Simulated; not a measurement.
# Nb7Si4C4, r2SCAN: a self-consistent calculation at fixed positions

Program: an electronic-structure code (development build), plane waves with its own PAW datasets. The cell is a known structure type with other elements put in, then strained and with its atoms displaced. It was generated, and needn't be a real material.

## Input

Lengths are in Å, energies in eV and positions fractional. Keys for the starting density, mixing and convergence are left out.

```yaml
crystal:
  lattice:
    - [-0.051913, 3.331953, -0.075741]
    - [3.314769, -0.050904, 0.03075]
    - [1.474169, 2.020348, -17.360534]
  atoms:
    - { symbol: Nb, position: [0.614068, 0.666195, 0.712591] }
    - { symbol: Nb, position: [0.31925, 0.303727, 0.300934] }
    - { symbol: Si, position: [0.537972, 0.57327, 0.88299] }
    - { symbol: Si, position: [0.446506, 0.423272, 0.112842] }
    - { symbol: Nb, position: [0.18408, 0.204542, 0.573489] }
    - { symbol: Nb, position: [0.792443, 0.792687, 0.437957] }
    - { symbol: Si, position: [0.603204, 0.037001, 0.94125] }
    - { symbol: Si, position: [0.439475, 0.008972, 0.047807] }
    - { symbol: C, position: [0.144392, 0.169447, 0.700326] }
    - { symbol: C, position: [0.887308, 0.912582, 0.296607] }
    - { symbol: Nb, position: [0.067271, 0.059901, 0.83552] }
    - { symbol: Nb, position: [0.920102, 0.921002, 0.161347] }
    - { symbol: Nb, position: [0.960316, 0.497691, 0.00239] }
    - { symbol: C, position: [0.717323, 0.723659, 0.563937] }
    - { symbol: C, position: [0.229445, 0.277469, 0.433204] }
kpoints:
  mp_grid: { grid: [6, 5, 1], shift: [0.5, 0.0, 0.0] }
magnetization:
  spin_polarized: false
scf:
  occupations: { method: methfessel_paxton, width: 0.0179 }
  lower_state_search: "off"
hamiltonian:
  pseudopotentials: { kind: paw }
  xc: r2scan
basis:
  ecutwfc: 500
```

## Result

- Free energy: -35502.7597 eV per cell, -2366.8506 eV per atom (its zero depends on the PAW datasets)
- Energy extrapolated to zero smearing: -35502.7596 eV per cell
- Valence electrons: 123
- k-points at the start of the run: 15
- Spin: not polarised

Electrons near each atom are the smooth valence density's integral over a sphere (radii in Å: Nb 1.40, Si 1.40, C 1.06). The spheres may overlap, only waves up to 11 Å⁻¹ are summed, and the values aren't ionic charges.

| Atom | Electrons |
|---|---|
| Nb 1 | 11.21 |
| Nb 2 | 11.49 |
| Si 3 | 4.94 |
| Si 4 | 4.97 |
| Nb 5 | 11.30 |
| Nb 6 | 11.39 |
| Si 7 | 5.71 |
| Si 8 | 5.59 |
| C 9 | 3.82 |
| C 10 | 3.91 |
| Nb 11 | 11.99 |
| Nb 12 | 11.80 |
| Nb 13 | 12.31 |
| C 14 | 3.80 |
| C 15 | 3.82 |

Long-wave Fourier components of the smooth valence density, as its integral over the cell times exp(-iG·r), in electrons:

| h k l | d, Å | Re | Im |
|---|---|---|---|
| 0 0 1 | 17.323 | -0.62 | 1.31 |
| 0 0 2 | 8.662 | 1.69 | 0.38 |
| 0 0 3 | 5.774 | 1.80 | -2.19 |
| 0 0 4 | 4.331 | 2.55 | -2.09 |
| 0 0 5 | 3.465 | 1.09 | 1.05 |
| 1 0 1 | 3.327 | 7.58 | 0.56 |
| 0 1 0 | 3.304 | 7.05 | -1.32 |
| 1 0 0 | 3.299 | 15.3 | 0.76 |
| 0 1 1 | 3.293 | -2.97 | -0.83 |
| 1 0 2 | 3.236 | 7.99 | 4.64 |
| 0 1 -1 | 3.199 | -0.94 | 2.10 |
| 0 1 2 | 3.170 | -4.74 | 1.72 |
| 1 0 -1 | 3.161 | 5.80 | 5.36 |
| 1 0 3 | 3.053 | 1.63 | -0.44 |

This state isn't known to be the ground state.
